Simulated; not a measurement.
# Au3Gd3Mg3, PBE: a self-consistent calculation at fixed positions

Program: an electronic-structure code (development build), plane waves with its own PAW datasets. The cell is a known structure type with other elements put in, then strained and with its atoms displaced. It was generated, and needn't be a real material.

## Input

Lengths are in Å, energies in eV and positions fractional. Keys for the starting density, mixing and convergence are left out.

```yaml
crystal:
  lattice:
    - [8.274517, 0.070795, -0.134837]
    - [-4.075949, 6.671982, 0.184712]
    - [-0.07264, 0.072965, 4.221226]
  atoms:
    - { symbol: Au, position: [0.358098, 0.671987, 0.536036] }
    - { symbol: Au, position: [0.647748, 0.32832, 0.493806] }
    - { symbol: Gd, position: [0.409952, 0.008773, 0.004796] }
    - { symbol: Gd, position: [0.575439, 0.594733, 0.999349] }
    - { symbol: Gd, position: [0.982337, 0.41147, 0.00662] }
    - { symbol: Au, position: [0.99687, 0.000606, 0.001622] }
    - { symbol: Mg, position: [0.741311, 0.994498, 0.48487] }
    - { symbol: Mg, position: [0.253114, 0.214603, 0.542201] }
    - { symbol: Mg, position: [0.978915, 0.719073, 0.507041] }
kpoints:
  mp_grid: { grid: [3, 3, 4], shift: [0.5, 0.0, 0.5] }
magnetization:
  spin_polarized: false
scf:
  occupations: { method: fermi_dirac }
  lower_state_search: "off"
hamiltonian:
  pseudopotentials: { kind: paw }
  xc: pbe
basis:
  ecutwfc: 420
```

## Result

- Free energy: -73200.5496 eV per cell, -8133.3944 eV per atom (its zero depends on the PAW datasets)
- Energy extrapolated to zero smearing: -73199.1897 eV per cell
- Valence electrons: 141
- k-points at the start of the run: 18
- Spin: not polarised

Electrons near each atom are the smooth valence density's integral over a sphere (radii in Å: Au 1.40, Gd 1.40, Mg 1.40). The spheres may overlap, only waves up to 11 Å⁻¹ are summed, and the values aren't ionic charges.

| Atom | Electrons |
|---|---|
| Au 1 | 17.83 |
| Au 2 | 17.85 |
| Gd 3 | 15.80 |
| Gd 4 | 15.80 |
| Gd 5 | 15.76 |
| Au 6 | 17.81 |
| Mg 7 | 8.89 |
| Mg 8 | 8.92 |
| Mg 9 | 8.89 |

Long-wave Fourier components of the smooth valence density, as its integral over the cell times exp(-iG·r), in electrons:

| h k l | d, Å | Re | Im |
|---|---|---|---|
| 1 0 0 | 7.098 | -7.37 | 2.44 |
| 1 -1 0 | 6.981 | -0.13 | -2.02 |
| 0 1 0 | 6.704 | -0.37 | -0.03 |
| 0 0 1 | 4.218 | 1.33 | 3.45 |
| 2 -1 0 | 4.135 | 13.6 | 4.12 |
| 1 1 0 | 3.963 | 16.4 | -11.9 |
| 1 -2 0 | 3.901 | 25.9 | -10.0 |
| 1 -1 -1 | 3.687 | 11.1 | 0.22 |
| 1 0 -1 | 3.643 | 8.67 | 0.49 |
| 0 1 1 | 3.628 | 8.38 | -2.27 |
| 1 0 1 | 3.609 | 19.3 | -2.78 |
| 2 0 0 | 3.549 | 22.7 | 5.97 |
| 1 -1 1 | 3.537 | 7.27 | 3.47 |
| 0 1 -1 | 3.514 | 11.7 | 1.02 |

This state isn't known to be the ground state.
